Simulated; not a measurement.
# I2Mo8K2, r2SCAN: a self-consistent calculation at fixed positions

Program: an electronic-structure code (development build), plane waves with its own PAW datasets. The cell is a known structure type with other elements put in, at an estimated volume. It was generated, and needn't be a real material.

## Input

Lengths are in Å, energies in eV and positions fractional. Keys for the starting density, mixing and convergence are left out.

```yaml
crystal:
  lattice:
    - [0.0, 6.27205752, 0.0]
    - [6.27205752, 0.0, 0.0]
    - [3.13602876, 3.13602876, -6.88728534]
  atoms:
    - { symbol: I, position: [0.5, 0.5, 0.0] }
    - { symbol: I, position: [0.25, 0.75, 0.5] }
    - { symbol: Mo, position: [0.25, 0.36, 0.64] }
    - { symbol: Mo, position: [0.11, 0.36, 0.14] }
    - { symbol: Mo, position: [0.11, 0.0, 0.64] }
    - { symbol: Mo, position: [0.75, 0.5, 0.14] }
    - { symbol: Mo, position: [0.5, 0.89, 0.86] }
    - { symbol: Mo, position: [0.64, 0.89, 0.36] }
    - { symbol: Mo, position: [0.64, 0.25, 0.86] }
    - { symbol: Mo, position: [0.0, 0.75, 0.36] }
    - { symbol: K, position: [0.0, 0.0, 0.0] }
    - { symbol: K, position: [0.75, 0.25, 0.5] }
kpoints:
  mp_grid: { grid: [3, 3, 3], shift: [0.0, 0.0, 0.0] }
magnetization:
  spin_polarized: false
scf:
  occupations: { method: fermi_dirac }
  lower_state_search: "off"
hamiltonian:
  pseudopotentials: { kind: paw }
  xc: r2scan
basis:
  ecutwfc: 500
```

## Result

- Free energy: -57844.3279 eV per cell, -4820.3607 eV per atom (its zero depends on the PAW datasets)
- Energy extrapolated to zero smearing: -57844.0562 eV per cell
- Valence electrons: 164
- k-points at the start of the run: 6
- Spin: not polarised

Electrons near each atom are the smooth valence density's integral over a sphere (radii in Å: I 1.40, Mo 1.40, K 1.40). The spheres may overlap, only waves up to 11 Å⁻¹ are summed, and the values aren't ionic charges.

| Atom | Electrons |
|---|---|
| I 1 | 16.29 |
| I 2 | 16.29 |
| Mo 3 | 12.88 |
| Mo 4 | 12.88 |
| Mo 5 | 12.88 |
| Mo 6 | 12.88 |
| Mo 7 | 12.88 |
| Mo 8 | 12.88 |
| Mo 9 | 12.88 |
| Mo 10 | 12.88 |
| K 11 | 8.24 |
| K 12 | 8.24 |

Long-wave Fourier components of the smooth valence density, as its integral over the cell times exp(-iG·r), in electrons:

| h k l | d, Å | Re | Im |
|---|---|---|---|
| 0 1 0 | 5.708 | -3.83 | 3.83 |
| 0 1 1 | 5.708 | -3.83 | -3.83 |
| 1 0 0 | 5.708 | -3.83 | -3.83 |
| 1 0 1 | 5.708 | -3.83 | 3.83 |
| 1 1 0 | 3.729 | 16.9 | 0.00 |
| 1 1 2 | 3.729 | 16.9 | 0.00 |
| 1 -1 1 | 3.729 | 16.9 | 0.00 |
| 1 -1 -1 | 3.729 | 16.9 | 0.00 |
| 0 1 -1 | 3.705 | -32.2 | -32.2 |
| 1 0 -1 | 3.705 | -32.2 | 32.2 |
| 0 1 2 | 3.705 | -32.2 | 32.2 |
| 1 0 2 | 3.705 | -32.2 | -32.2 |
| 0 0 2 | 3.444 | 20.6 | 0.00 |
| 0 2 1 | 3.136 | 31.6 | 0.00 |

This state isn't known to be the ground state.
